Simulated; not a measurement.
# Sc4Sn8, RPBE: a self-consistent calculation at fixed positions

Program: an electronic-structure code (development build), plane waves with its own PAW datasets. The cell is strained, with displaced atoms. It was generated, and needn't be a real material.

## Input

Lengths are in Å, energies in eV and positions fractional. Keys for the starting density, mixing and convergence are left out.

```yaml
crystal:
  lattice:
    - [0.093266, 4.362154, -0.095685]
    - [4.431839, 0.093266, 0.122943]
    - [1.811806, 2.578521, -15.76993]
  atoms:
    - { symbol: Sc, position: [0.452849, 0.214286, 0.594088] }
    - { symbol: Sc, position: [0.213439, 0.422124, 0.099827] }
    - { symbol: Sc, position: [0.556528, 0.771499, 0.407149] }
    - { symbol: Sc, position: [0.816969, 0.563686, 0.89907] }
    - { symbol: Sn, position: [0.261331, 0.019772, 0.936043] }
    - { symbol: Sn, position: [0.029753, 0.286571, 0.437046] }
    - { symbol: Sn, position: [0.702538, 0.96921, 0.073659] }
    - { symbol: Sn, position: [0.980761, 0.722374, 0.568266] }
    - { symbol: Sn, position: [0.648177, 0.369264, 0.252228] }
    - { symbol: Sn, position: [0.399629, 0.606651, 0.74839] }
    - { symbol: Sn, position: [0.858929, 0.121969, 0.751296] }
    - { symbol: Sn, position: [0.131643, 0.865286, 0.249513] }
kpoints:
  mp_grid: { grid: [4, 4, 2], shift: [0.5, 0.5, 0.5] }
magnetization:
  spin_polarized: false
scf:
  occupations: { method: fermi_dirac }
  lower_state_search: "off"
hamiltonian:
  pseudopotentials: { kind: paw }
  xc: rpbe
basis:
  ecutwfc: 420
```

## Result

- Free energy: -56827.5322 eV per cell, -4735.6277 eV per atom (its zero depends on the PAW datasets)
- Energy extrapolated to zero smearing: -56827.4280 eV per cell
- Valence electrons: 156
- k-points at the start of the run: 16
- Spin: not polarised

Electrons near each atom are the smooth valence density's integral over a sphere (radii in Å: Sc 1.40, Sn 1.40). The spheres may overlap, only waves up to 11 Å⁻¹ are summed, and the values aren't ionic charges.

| Atom | Electrons |
|---|---|
| Sc 1 | 9.40 |
| Sc 2 | 9.42 |
| Sc 3 | 9.39 |
| Sc 4 | 9.39 |
| Sn 5 | 12.25 |
| Sn 6 | 12.27 |
| Sn 7 | 12.25 |
| Sn 8 | 12.26 |
| Sn 9 | 12.22 |
| Sn 10 | 12.23 |
| Sn 11 | 12.22 |
| Sn 12 | 12.21 |

Long-wave Fourier components of the smooth valence density, as the integral over the cell of the density times exp(-iG·r), in electrons:

| h k l | d, Å | Re | Im |
|---|---|---|---|
| 0 0 1 | 15.753 | -0.94 | -0.21 |
| 0 0 2 | 7.876 | -3.43 | -1.37 |
| 0 0 3 | 5.251 | -3.12 | -0.29 |
| 0 1 0 | 4.415 | 3.91 | -0.29 |
| 0 1 1 | 4.346 | 7.56 | -0.68 |
| 1 0 1 | 4.342 | -5.31 | -1.34 |
| 1 0 0 | 4.288 | 5.68 | 1.43 |
| 0 1 -1 | 4.163 | 9.79 | 0.58 |
| 1 0 2 | 4.090 | 6.19 | -1.35 |
| 0 1 2 | 3.995 | 4.77 | -1.55 |
| 1 0 -1 | 3.960 | -5.01 | -0.35 |
| 0 0 4 | 3.938 | 11.8 | 0.11 |
| 0 1 -2 | 3.723 | 10.3 | 2.17 |
| 1 0 3 | 3.663 | -3.94 | 4.75 |

This state isn't known to be the ground state.
